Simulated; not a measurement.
# Tl2S4Br2, PBE0: a self-consistent calculation at fixed positions

Program: an electronic-structure code (development build), plane waves with its own PAW datasets. The cell is a known structure type with other elements put in, at an estimated volume. It was generated, and needn't be a real material.

## Input

Lengths are in Å, energies in eV and positions fractional. Keys for the starting density, mixing and convergence are left out.

```yaml
crystal:
  lattice:
    - [0.0, 0.0, 6.488448]
    - [4.170559, -4.170559, 3.244224]
    - [4.170559, 4.170559, -3.244224]
  atoms:
    - { symbol: Tl, position: [0.25, 0.0, 0.0] }
    - { symbol: Tl, position: [0.75, 0.0, 0.0] }
    - { symbol: S, position: [0.6667, 0.5, 0.8334] }
    - { symbol: S, position: [0.1667, 0.1666, 0.5] }
    - { symbol: S, position: [0.3333, 0.5, 0.1666] }
    - { symbol: S, position: [0.8333, 0.8334, 0.5] }
    - { symbol: Br, position: [0.75, 0.5, 0.5] }
    - { symbol: Br, position: [0.25, 0.5, 0.5] }
kpoints:
  mp_grid: { grid: [2, 2, 2], shift: [0, 0, 0] }
magnetization:
  spin_polarized: false
scf:
  occupations: { method: fermi_dirac }
hamiltonian:
  pseudopotentials: { kind: paw }
  xc: pbe0
basis:
  ecutwfc: 420
```

## Result

The hybrid ran on the mesh above. Its free energy and density were then corrected to a 4×3×3 mesh, by adding the change that a PBE run showed between the two meshes.

- Free energy: -32062.2082 eV per cell, -4007.7760 eV per atom (its zero depends on the PAW datasets)
- Valence electrons: 64
- k-points at the start of the run: 4
- Spin: not polarised

Electrons near each atom are the smooth valence density's integral over a sphere (radii in Å: Tl 1.40, S 1.32, Br 1.40). The spheres may overlap, only waves up to 11 Å⁻¹ are summed, and the values aren't ionic charges.

| Atom | Electrons |
|---|---|
| Tl 1 | 11.12 |
| Tl 2 | 11.12 |
| S 3 | 5.03 |
| S 4 | 5.03 |
| S 5 | 5.03 |
| S 6 | 5.03 |
| Br 7 | 5.94 |
| Br 8 | 5.94 |

Long-wave Fourier components of the smooth valence density, as its integral over the cell times exp(-iG·r), in electrons:

| h k l | d, Å | Re | Im |
|---|---|---|---|
| 0 0 1 | 5.898 | 5.71 | 0.00 |
| 0 1 0 | 5.898 | 5.71 | 0.00 |
| 0 1 1 | 4.171 | 18.8 | 0.00 |
| 0 1 -1 | 4.171 | 18.8 | 0.00 |
| 2 1 -1 | 3.244 | -9.13 | 0.00 |
| 1 0 1 | 3.234 | -8.64 | 0.00 |
| 1 0 -2 | 3.234 | 8.65 | 0.00 |
| 1 1 1 | 3.234 | 8.65 | 0.00 |
| 1 1 -2 | 3.234 | -8.65 | 0.00 |
| 1 2 0 | 3.234 | -8.65 | 0.00 |
| 1 2 -1 | 3.234 | 8.65 | 0.00 |
| 1 -1 0 | 3.234 | 8.64 | 0.00 |
| 1 -1 -1 | 3.234 | -8.65 | 0.00 |
| 0 0 2 | 2.949 | 20.9 | 0.00 |

This state isn't known to be the ground state.
